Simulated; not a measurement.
# VCl6C2, revPBE: a self-consistent calculation at fixed positions

Program: an electronic-structure code (development build), plane waves with its own PAW datasets. The cell is a known structure type with other elements put in, at an estimated volume. It was generated, and needn't be a real material.

## Input

Lengths are in Å, energies in eV and positions fractional. Keys for the starting density, mixing and convergence are left out.

```yaml
crystal:
  lattice:
    - [0.0, 4.4576216, 4.4576216]
    - [4.4576216, 0.0, 4.4576216]
    - [4.4576216, 4.4576216, 0.0]
  atoms:
    - { symbol: V, position: [0.0, 0.0, 0.0] }
    - { symbol: Cl, position: [0.7601, 0.2399, 0.2399] }
    - { symbol: Cl, position: [0.2399, 0.7601, 0.2399] }
    - { symbol: Cl, position: [0.2399, 0.7601, 0.7601] }
    - { symbol: Cl, position: [0.7601, 0.2399, 0.7601] }
    - { symbol: Cl, position: [0.2399, 0.2399, 0.7601] }
    - { symbol: Cl, position: [0.7601, 0.7601, 0.2399] }
    - { symbol: C, position: [0.25, 0.25, 0.25] }
    - { symbol: C, position: [0.75, 0.75, 0.75] }
kpoints:
  mp_grid: { grid: [4, 4, 4], shift: [0.0, 0.0, 0.0] }
magnetization:
  spin_polarized: false
scf:
  occupations: { method: fermi_dirac }
  lower_state_search: "off"
hamiltonian:
  pseudopotentials: { kind: paw }
  xc: revpbe
basis:
  ecutwfc: 420
```

## Result

- Free energy: -9901.8159 eV per cell, -1100.2018 eV per atom (its zero depends on the PAW datasets)
- Energy extrapolated to zero smearing: -9901.6271 eV per cell
- Valence electrons: 63
- k-points at the start of the run: 8
- Spin: not polarised

Electrons near each atom are the smooth valence density's integral over a sphere (radii in Å: V 1.40, Cl 1.28, C 1.06). The spheres may overlap, only waves up to 11 Å⁻¹ are summed, and the values aren't ionic charges.

| Atom | Electrons |
|---|---|
| V 1 | 13.46 |
| Cl 2 | 6.25 |
| Cl 3 | 6.25 |
| Cl 4 | 6.25 |
| Cl 5 | 6.25 |
| Cl 6 | 6.25 |
| Cl 7 | 6.25 |
| C 8 | 2.78 |
| C 9 | 2.78 |

Long-wave Fourier components of the smooth valence density, as its integral over the cell times exp(-iG·r), in electrons:

| h k l | d, Å | Re | Im |
|---|---|---|---|
| 0 0 1 | 5.147 | 12.9 | 0.00 |
| 0 1 0 | 5.147 | 12.9 | 0.00 |
| 1 0 0 | 5.147 | 12.9 | 0.00 |
| 1 1 1 | 5.147 | 12.9 | 0.00 |
| 0 1 1 | 4.458 | 14.7 | 0.00 |
| 1 0 1 | 4.458 | 14.7 | 0.00 |
| 1 1 0 | 4.458 | 14.7 | 0.00 |
| 1 2 1 | 3.152 | 5.43 | 0.00 |
| 2 1 1 | 3.152 | 5.43 | 0.00 |
| 0 1 -1 | 3.152 | 5.43 | 0.00 |
| 1 0 -1 | 3.152 | 5.43 | 0.00 |
| 1 1 2 | 3.152 | 5.43 | 0.00 |
| 1 -1 0 | 3.152 | 5.43 | 0.00 |
| 0 1 2 | 2.688 | 7.20 | 0.00 |

This state isn't known to be the ground state.
